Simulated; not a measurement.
# Cr4Cs4O4, PBE +U: a self-consistent calculation at fixed positions

Program: an electronic-structure code (development build), plane waves with its own PAW datasets. The cell is a known structure type with other elements put in, then strained and with its atoms displaced. It was generated, and needn't be a real material.

## Input

Lengths are in Å, energies in eV and positions fractional. Keys for the starting density, mixing and convergence are left out.

```yaml
crystal:
  lattice:
    - [-0.146055, 0.00958, 5.663458]
    - [4.87722, -4.934644, 2.702454]
    - [5.125337, 5.036706, -2.94509]
  atoms:
    - { symbol: Cr, position: [0.41212, 0.197737, 0.509384], spin: 3.0 }
    - { symbol: Cr, position: [0.411887, 0.479951, 0.810229], spin: -3.0 }
    - { symbol: Cr, position: [0.115577, 0.809417, 0.496757], spin: 3.0 }
    - { symbol: Cr, position: [0.097906, 0.512761, 0.207806], spin: -3.0 }
    - { symbol: Cs, position: [0.737828, 0.192606, 0.174587] }
    - { symbol: Cs, position: [0.079481, 0.201294, 0.802912] }
    - { symbol: Cs, position: [0.766388, 0.782096, 0.81376] }
    - { symbol: Cs, position: [0.416565, 0.811959, 0.180443] }
    - { symbol: O, position: [0.216958, 0.202775, 0.175753] }
    - { symbol: O, position: [0.562558, 0.212767, 0.822194] }
    - { symbol: O, position: [0.252511, 0.819124, 0.813405] }
    - { symbol: O, position: [0.950926, 0.810095, 0.197089] }
kpoints:
  mp_grid: { grid: [4, 3, 3], shift: [0.5, 0.0, 0.5] }
magnetization:
  spin_polarized: true
scf:
  occupations: { method: cold, width: 0.0317 }
hamiltonian:
  pseudopotentials: { kind: paw }
  xc: pbe
  hubbard:
    projectors: all-electron-ortho-atomic
    sites: [{ species: Cr, l: d, u_eff: 4.35 }]
basis:
  ecutwfc: 420
```

## Result

- Free energy: -38453.9400 eV per cell, -3204.4950 eV per atom (its zero depends on the PAW datasets)
- Energy extrapolated to zero smearing: -38453.9400 eV per cell
- Valence electrons: 116
- k-points at the start of the run: 18
- Spin: collinear
- Total spin moment of the cell: about 0.0 μB

Electrons near each atom are the smooth valence density's integral over a sphere (radii in Å: Cr 1.40, Cs 1.40, O 0.95). The spheres may overlap, only waves up to 11 Å⁻¹ are summed, and the values aren't ionic charges. The spin moments are the program's own, from other spheres that don't overlap.

| Atom | Electrons | Spin moment, μB |
|---|---|---|
| Cr 1 | 12.87 | 3.66 |
| Cr 2 | 13.27 | -3.10 |
| Cr 3 | 12.95 | 3.50 |
| Cr 4 | 13.05 | -3.41 |
| Cs 5 | 6.79 | -0.01 |
| Cs 6 | 6.77 | -0.01 |
| Cs 7 | 6.75 | -0.01 |
| Cs 8 | 6.77 | -0.01 |
| O 9 | 5.56 | -0.03 |
| O 10 | 5.68 | -0.01 |
| O 11 | 5.56 | -0.03 |
| O 12 | 5.63 | -0.01 |

Long-wave Fourier components of the smooth valence density, as its integral over the cell times exp(-iG·r), in electrons:

| h k l | d, Å | Re | Im |
|---|---|---|---|
| 0 0 1 | 7.134 | 3.47 | 0.39 |
| 0 1 0 | 6.989 | -0.07 | -1.21 |
| 1 0 -1 | 5.033 | 0.33 | 29.5 |
| 0 1 1 | 4.996 | -6.08 | -1.65 |
| 0 1 -1 | 4.990 | -13.1 | -0.47 |
| 1 0 0 | 4.931 | -0.16 | -28.5 |
| 1 1 -1 | 4.914 | -0.93 | -23.1 |
| 1 1 0 | 4.821 | 2.38 | 26.5 |
| 1 0 -2 | 3.601 | -3.53 | 9.50 |
| 1 -1 -1 | 3.570 | -1.18 | 5.29 |
| 0 0 2 | 3.567 | -20.7 | 0.48 |
| 1 1 -2 | 3.555 | 3.61 | -10.8 |
| 1 -1 0 | 3.531 | -0.28 | -13.8 |
| 0 2 0 | 3.495 | -23.9 | 3.27 |

This state isn't known to be the ground state.
